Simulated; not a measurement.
# O7Ba2Cu3Pr, PBE: a self-consistent calculation at fixed positions

Program: an electronic-structure code (development build), plane waves with its own PAW datasets. The cell is a slab in vacuum. It was generated, and needn't be a real material.

## Input

Lengths are in Å, energies in eV and positions fractional. Keys for the starting density, mixing and convergence are left out.

```yaml
crystal:
  lattice:
    - [11.248706, 0.0, 0.0]
    - [-0.074701, 3.705549, 0.0]
    - [0.0, 0.0, 14.528893]
  atoms:
    - { symbol: O, position: [0.148425, 0.021988, 0.200936] }
    - { symbol: O, position: [0.831482, 0.026126, 0.19705] }
    - { symbol: O, position: [0.367921, 0.490771, 0.195719] }
    - { symbol: O, position: [0.622523, 0.488496, 0.20195] }
    - { symbol: Ba, position: [0.188212, 0.505618, 0.06973] }
    - { symbol: Ba, position: [0.820258, 0.494709, 0.059782] }
    - { symbol: Cu, position: [0.991596, 0.988985, 0.195462] }
    - { symbol: O, position: [0.996585, 0.986985, 0.070837] }
    - { symbol: Pr, position: [0.496356, 0.500616, 0.061706] }
    - { symbol: O, position: [0.373051, 0.019227, 0.065091] }
    - { symbol: O, position: [0.622916, 0.965431, 0.065463] }
    - { symbol: Cu, position: [0.343387, 0.988871, 0.203102] }
    - { symbol: Cu, position: [0.6509, 0.967976, 0.191229] }
kpoints:
  mp_grid: { grid: [2, 5, 1], shift: [0.0, 0.0, 0.0] }
magnetization:
  spin_polarized: false
scf:
  occupations: { method: fermi_dirac }
  lower_state_search: "off"
hamiltonian:
  pseudopotentials: { kind: paw }
  xc: pbe
basis:
  ecutwfc: 420
```

## Result

- Free energy: -42681.6071 eV per cell, -3283.2005 eV per atom (its zero depends on the PAW datasets)
- Energy extrapolated to zero smearing: -42681.3520 eV per cell
- Valence electrons: 132
- k-points at the start of the run: 6
- Spin: not polarised

Electrons near each atom are the smooth valence density's integral over a sphere (radii in Å: O 0.95, Ba 1.40, Cu 1.40, Pr 1.40). The spheres may overlap, only waves up to 11 Å⁻¹ are summed, and the values aren't ionic charges.

| Atom | Electrons |
|---|---|
| O 1 | 5.60 |
| O 2 | 5.60 |
| O 3 | 5.64 |
| O 4 | 5.60 |
| Ba 5 | 7.43 |
| Ba 6 | 7.41 |
| Cu 7 | 19.59 |
| O 8 | 5.60 |
| Pr 9 | 10.59 |
| O 10 | 5.66 |
| O 11 | 5.68 |
| Cu 12 | 18.95 |
| Cu 13 | 19.33 |

Long-wave Fourier components of the smooth valence density, as the integral over the cell of the density times exp(-iG·r), in electrons:

| h k l | d, Å | Re | Im |
|---|---|---|---|
| 0 0 1 | 14.529 | 70.9 | -95.5 |
| 1 0 0 | 11.246 | -11.5 | 0.29 |
| 1 0 1 | 8.893 | -8.05 | 7.57 |
| 1 0 -1 | 8.893 | -7.56 | -5.50 |
| 0 0 2 | 7.264 | -30.4 | -79.8 |
| 1 0 2 | 6.102 | -0.36 | 7.55 |
| 1 0 -2 | 6.102 | -2.84 | -5.46 |
| 2 0 0 | 5.623 | 5.99 | 1.98 |
| 2 0 1 | 5.244 | 7.01 | -1.55 |
| 2 0 -1 | 5.244 | 4.66 | 2.92 |
| 0 0 3 | 4.843 | -47.4 | 3.24 |
| 1 0 3 | 4.448 | 1.40 | 1.44 |
| 1 0 -3 | 4.448 | -1.58 | -4.12 |
| 2 0 2 | 4.447 | 4.06 | -5.28 |

This state isn't known to be the ground state. Spin polarisation was switched off, and a magnetic state may lie much lower.
